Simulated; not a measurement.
# F4Ni4Eu2, PBE: a self-consistent calculation at fixed positions

Program: an electronic-structure code (development build), plane waves with its own PAW datasets. The cell is a slab in vacuum. It was generated, and needn't be a real material.

## Input

Lengths are in Å, energies in eV and positions fractional. Keys for the starting density, mixing and convergence are left out.

```yaml
crystal:
  lattice:
    - [3.783918, 0.0, 0.0]
    - [-0.03827, -3.641756, 0.0]
    - [0.0, 0.0, 25.21766995]
  atoms:
    - { symbol: F, position: [0.677161, 0.73377, 0.43470656] }
    - { symbol: F, position: [0.086717, 0.254104, 0.60922205] }
    - { symbol: F, position: [0.710143, 0.654649, 0.33706524] }
    - { symbol: F, position: [0.238058, 0.212938, 0.52438437] }
    - { symbol: Ni, position: [0.67948, 0.184793, 0.46993674] }
    - { symbol: Ni, position: [0.112446, 0.794497, 0.65475774] }
    - { symbol: Ni, position: [0.140484, 0.718216, 0.47603174] }
    - { symbol: Ni, position: [0.583893, 0.294314, 0.66293476] }
    - { symbol: Eu, position: [0.14912, 0.167342, 0.38316664] }
    - { symbol: Eu, position: [0.652341, 0.770281, 0.56914956] }
kpoints:
  mp_grid: { grid: [5, 5, 1], shift: [0.0, 0.0, 0.0] }
magnetization:
  spin_polarized: false
scf:
  occupations: { method: fermi_dirac }
  lower_state_search: "off"
hamiltonian:
  pseudopotentials: { kind: paw }
  xc: pbe
efield:
  axis: 3
  dipole_correction: true
basis:
  ecutwfc: 420
```

## Result

- Free energy: -44109.1970 eV per cell, -4410.9197 eV per atom (its zero depends on the PAW datasets)
- Energy extrapolated to zero smearing: -44108.1961 eV per cell
- Valence electrons: 134
- k-points at the start of the run: 13
- Spin: not polarised

Electrons near each atom are the smooth valence density's integral over a sphere (radii in Å: F 0.96, Ni 1.38, Eu 1.40). The spheres may overlap, only waves up to 11 Å⁻¹ are summed, and the values aren't ionic charges.

| Atom | Electrons |
|---|---|
| F 1 | 6.74 |
| F 2 | 6.69 |
| F 3 | 6.63 |
| F 4 | 6.70 |
| Ni 5 | 17.91 |
| Ni 6 | 17.45 |
| Ni 7 | 17.68 |
| Ni 8 | 17.28 |
| Eu 9 | 14.74 |
| Eu 10 | 14.80 |

Long-wave Fourier components of the smooth valence density, as its integral over the cell times exp(-iG·r), in electrons:

| h k l | d, Å | Re | Im |
|---|---|---|---|
| 0 0 1 | 25.218 | -105 | 16.6 |
| 0 0 2 | 12.609 | 40.4 | -14.3 |
| 0 0 3 | 8.406 | 10.6 | -7.20 |
| 0 0 4 | 6.304 | -17.4 | 29.6 |
| 0 0 5 | 5.043 | -8.98 | -34.4 |
| 0 0 6 | 4.203 | 32.6 | 20.5 |
| 1 0 0 | 3.784 | 3.13 | 2.21 |
| 1 0 1 | 3.742 | -0.70 | -5.24 |
| 1 0 -1 | 3.742 | -5.39 | 1.92 |
| 0 1 0 | 3.642 | 7.15 | 1.62 |
| 1 0 2 | 3.624 | 0.12 | 5.89 |
| 1 0 -2 | 3.624 | 3.43 | -3.45 |
| 0 1 1 | 3.604 | -7.38 | -2.82 |
| 0 1 -1 | 3.604 | -7.36 | -1.60 |

This state isn't known to be the ground state.
